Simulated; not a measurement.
# Ga3Pt5, PBE0: a self-consistent calculation at fixed positions

Program: an electronic-structure code (development build), plane waves with its own PAW datasets. The cell is strained, with displaced atoms. It was generated, and needn't be a real material.

## Input

Lengths are in Å, energies in eV and positions fractional. Keys for the starting density, mixing and convergence are left out.

```yaml
crystal:
  lattice:
    - [4.095206, 3.706357, -0.02467]
    - [4.082733, -3.692893, -0.049576]
    - [0.036499, -0.013216, -3.937736]
  atoms:
    - { symbol: Ga, position: [0.251626, 0.258379, 0.500432] }
    - { symbol: Ga, position: [0.775216, 0.7406, 0.483352] }
    - { symbol: Pt, position: [0.483941, 0.00029, 0.011536] }
    - { symbol: Pt, position: [0.006936, 0.522873, 0.003242] }
    - { symbol: Pt, position: [0.499438, 0.503798, 0.999577] }
    - { symbol: Ga, position: [0.976762, 0.982676, 0.997325] }
    - { symbol: Pt, position: [0.21606, 0.780552, 0.507921] }
    - { symbol: Pt, position: [0.766928, 0.223965, 0.529446] }
kpoints:
  mp_grid: { grid: [2, 2, 3], shift: [0, 0, 0] }
magnetization:
  spin_polarized: false
scf:
  occupations: { method: cold, width: 0.0252 }
hamiltonian:
  pseudopotentials: { kind: paw }
  xc: pbe0
basis:
  ecutwfc: 420
```

## Result

The hybrid ran on the mesh above. Its free energy and density were then corrected to a 4×4×5 mesh, by adding the change that a PBE run showed between the two meshes.

- Free energy: -73967.1673 eV per cell, -9245.8959 eV per atom (its zero depends on the PAW datasets)
- Valence electrons: 129
- k-points at the start of the run: 8
- Spin: not polarised

Electrons near each atom are the smooth valence density's integral over a sphere (radii in Å: Ga 1.40, Pt 1.40). The spheres may overlap, only waves up to 11 Å⁻¹ are summed, and the values aren't ionic charges.

| Atom | Electrons |
|---|---|
| Ga 1 | 12.10 |
| Ga 2 | 12.29 |
| Pt 3 | 17.12 |
| Pt 4 | 17.24 |
| Pt 5 | 17.06 |
| Ga 6 | 12.43 |
| Pt 7 | 17.25 |
| Pt 8 | 17.13 |

Long-wave Fourier components of the smooth valence density, as its integral over the cell times exp(-iG·r), in electrons:

| h k l | d, Å | Re | Im |
|---|---|---|---|
| 1 0 0 | 5.496 | 2.51 | -0.48 |
| 0 1 0 | 5.477 | 0.29 | 3.69 |
| 1 1 0 | 4.088 | 3.26 | 6.31 |
| 0 0 1 | 3.937 | 3.33 | 1.04 |
| 1 -1 0 | 3.700 | -7.00 | -5.28 |
| 0 1 1 | 3.223 | -2.64 | 2.93 |
| 1 0 1 | 3.212 | -7.96 | 0.75 |
| 1 0 -1 | 3.190 | -6.54 | -1.10 |
| 0 1 -1 | 3.171 | -7.62 | 2.80 |
| 1 1 1 | 2.862 | -4.78 | 5.18 |
| 1 1 -1 | 2.810 | -4.28 | -3.73 |
| 2 0 0 | 2.748 | 2.39 | 4.57 |
| 0 2 0 | 2.739 | 2.13 | -1.10 |
| 1 -1 -1 | 2.705 | 0.89 | 3.31 |

This state isn't known to be the ground state.
